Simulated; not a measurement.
# Tm4H8S, PBE: a self-consistent calculation at fixed positions

Program: an electronic-structure code (development build), plane waves with its own PAW datasets. The cell is a crystal's, with a point defect. It was generated, and needn't be a real material.

## Input

Lengths are in Å, energies in eV and positions fractional. Keys for the starting density, mixing and convergence are left out.

```yaml
crystal:
  lattice:
    - [-2.594207, 2.634734, 5.406471]
    - [2.705362, -2.633996, 5.46168]
    - [2.591495, 2.576075, 0.027973]
  atoms:
    - { symbol: Tm, position: [0.999228, 0.99733, 0.971576] }
    - { symbol: Tm, position: [0.999455, 0.485627, 0.508543] }
    - { symbol: Tm, position: [0.497587, 0.005445, 0.499486] }
    - { symbol: Tm, position: [0.494251, 0.495189, 0.005096] }
    - { symbol: H, position: [0.113047, 0.137541, 0.502427] }
    - { symbol: H, position: [0.122661, 0.627656, 0.994991] }
    - { symbol: H, position: [0.622461, 0.125134, 0.012694] }
    - { symbol: H, position: [0.641565, 0.634788, 0.532882] }
    - { symbol: H, position: [0.367001, 0.371678, 0.497131] }
    - { symbol: H, position: [0.382671, 0.877171, 0.99035] }
    - { symbol: H, position: [0.869146, 0.393013, 0.011684] }
    - { symbol: H, position: [0.875984, 0.88037, 0.46756] }
    - { symbol: S, position: [0.250636, 0.725568, 0.409053] }
kpoints:
  mp_grid: { grid: [3, 3, 5], shift: [0.5, 0.0, 0.5] }
magnetization:
  spin_polarized: false
scf:
  occupations: { method: fermi_dirac }
  lower_state_search: "off"
hamiltonian:
  pseudopotentials: { kind: paw }
  xc: pbe
basis:
  ecutwfc: 420
```

## Result

- Free energy: -52680.8873 eV per cell, -4052.3759 eV per atom (its zero depends on the PAW datasets)
- Energy extrapolated to zero smearing: -52680.1737 eV per cell
- Valence electrons: 106
- k-points at the start of the run: 23
- Spin: not polarised

Electrons near each atom are the smooth valence density's integral over a sphere (radii in Å: Tm 1.40, H 0.66, S 1.32). The spheres may overlap, only waves up to 11 Å⁻¹ are summed, and the values aren't ionic charges.

| Atom | Electrons |
|---|---|
| Tm 1 | 21.00 |
| Tm 2 | 20.96 |
| Tm 3 | 20.90 |
| Tm 4 | 21.12 |
| H 5 | 0.68 |
| H 6 | 0.66 |
| H 7 | 0.68 |
| H 8 | 0.67 |
| H 9 | 0.68 |
| H 10 | 0.66 |
| H 11 | 0.68 |
| H 12 | 0.67 |
| S 13 | 5.72 |

Long-wave Fourier components of the smooth valence density, as its integral over the cell times exp(-iG·r), in electrons:

| h k l | d, Å | Re | Im |
|---|---|---|---|
| 0 1 0 | 6.199 | -0.71 | 2.13 |
| 1 0 0 | 6.116 | 0.09 | -5.71 |
| 1 1 0 | 5.433 | 4.37 | 0.96 |
| 1 -1 0 | 3.736 | -3.41 | 1.13 |
| 0 0 1 | 3.654 | -3.22 | 1.50 |
| 1 2 0 | 3.278 | -0.84 | 6.03 |
| 2 1 0 | 3.241 | 0.87 | -6.07 |
| 0 1 1 | 3.166 | 1.41 | 2.00 |
| 1 0 1 | 3.142 | -1.91 | 6.29 |
| 1 0 -1 | 3.131 | 1.05 | -1.96 |
| 0 1 -1 | 3.130 | -1.42 | -3.04 |
| 0 2 0 | 3.100 | 61.2 | 2.42 |
| 2 0 0 | 3.058 | 60.9 | 1.97 |
| 1 1 1 | 3.053 | 61.7 | 2.18 |

This state isn't known to be the ground state.
